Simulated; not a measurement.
# Pd4Ba2Cd8, PBE: a self-consistent calculation at fixed positions

Program: an electronic-structure code (development build), plane waves with its own PAW datasets. The cell is a known structure type with other elements put in, then strained and with its atoms displaced. It was generated, and needn't be a real material.

## Input

Lengths are in Å, energies in eV and positions fractional. Keys for the starting density, mixing and convergence are left out.

```yaml
crystal:
  lattice:
    - [8.271475, 0.032628, 0.024852]
    - [0.032628, 8.133468, 0.029419]
    - [0.013246, 0.015681, 4.417679]
  atoms:
    - { symbol: Pd, position: [0.283272, 0.293917, 0.03736] }
    - { symbol: Pd, position: [0.215375, 0.773998, 0.529545] }
    - { symbol: Pd, position: [0.734061, 0.733646, 0.013597] }
    - { symbol: Pd, position: [0.778566, 0.240309, 0.501712] }
    - { symbol: Ba, position: [0.015426, 0.001226, 0.024275] }
    - { symbol: Ba, position: [0.50744, 0.492144, 0.491692] }
    - { symbol: Cd, position: [0.853754, 0.420929, 0.011586] }
    - { symbol: Cd, position: [0.098484, 0.35302, 0.510593] }
    - { symbol: Cd, position: [0.157341, 0.584409, 0.985598] }
    - { symbol: Cd, position: [0.913844, 0.668559, 0.518847] }
    - { symbol: Cd, position: [0.340667, 0.096524, 0.506887] }
    - { symbol: Cd, position: [0.608022, 0.147785, 0.984172] }
    - { symbol: Cd, position: [0.648337, 0.90923, 0.500233] }
    - { symbol: Cd, position: [0.422414, 0.827456, 0.005283] }
kpoints:
  mp_grid: { grid: [2, 3, 4], shift: [0.0, 0.5, 0.0] }
magnetization:
  spin_polarized: false
scf:
  occupations: { method: fermi_dirac }
  lower_state_search: "off"
hamiltonian:
  pseudopotentials: { kind: paw }
  xc: pbe
basis:
  ecutwfc: 420
```

## Result

- Free energy: -105831.1130 eV per cell, -7559.3652 eV per atom (its zero depends on the PAW datasets)
- Energy extrapolated to zero smearing: -105831.0157 eV per cell
- Valence electrons: 252
- k-points at the start of the run: 14
- Spin: not polarised

Electrons near each atom are the smooth valence density's integral over a sphere (radii in Å: Pd 1.40, Ba 1.40, Cd 1.40). The spheres may overlap, only waves up to 11 Å⁻¹ are summed, and the values aren't ionic charges.

| Atom | Electrons |
|---|---|
| Pd 1 | 17.41 |
| Pd 2 | 17.37 |
| Pd 3 | 17.40 |
| Pd 4 | 17.36 |
| Ba 5 | 7.41 |
| Ba 6 | 7.43 |
| Cd 7 | 18.89 |
| Cd 8 | 18.90 |
| Cd 9 | 18.96 |
| Cd 10 | 18.92 |
| Cd 11 | 18.85 |
| Cd 12 | 18.85 |
| Cd 13 | 18.88 |
| Cd 14 | 18.86 |

Long-wave Fourier components of the smooth valence density, as its integral over the cell times exp(-iG·r), in electrons:

| h k l | d, Å | Re | Im |
|---|---|---|---|
| 1 0 0 | 8.271 | 2.01 | 0.27 |
| 0 1 0 | 8.133 | -4.73 | 2.85 |
| 1 1 0 | 5.822 | -52.0 | 5.77 |
| 1 -1 0 | 5.776 | -48.7 | 3.86 |
| 0 0 1 | 4.418 | -0.30 | 2.14 |
| 2 0 0 | 4.136 | -39.4 | -3.03 |
| 0 2 0 | 4.067 | -40.3 | 6.08 |
| 1 0 1 | 3.906 | -14.2 | 5.22 |
| 0 1 1 | 3.893 | -21.6 | 2.91 |
| 1 0 -1 | 3.887 | -17.0 | 0.71 |
| 0 1 -1 | 3.870 | -13.0 | 2.10 |
| 2 1 0 | 3.698 | 3.13 | 1.36 |
| 2 -1 0 | 3.675 | -0.59 | -11.2 |
| 1 2 0 | 3.661 | 2.79 | -2.31 |

This state isn't known to be the ground state.
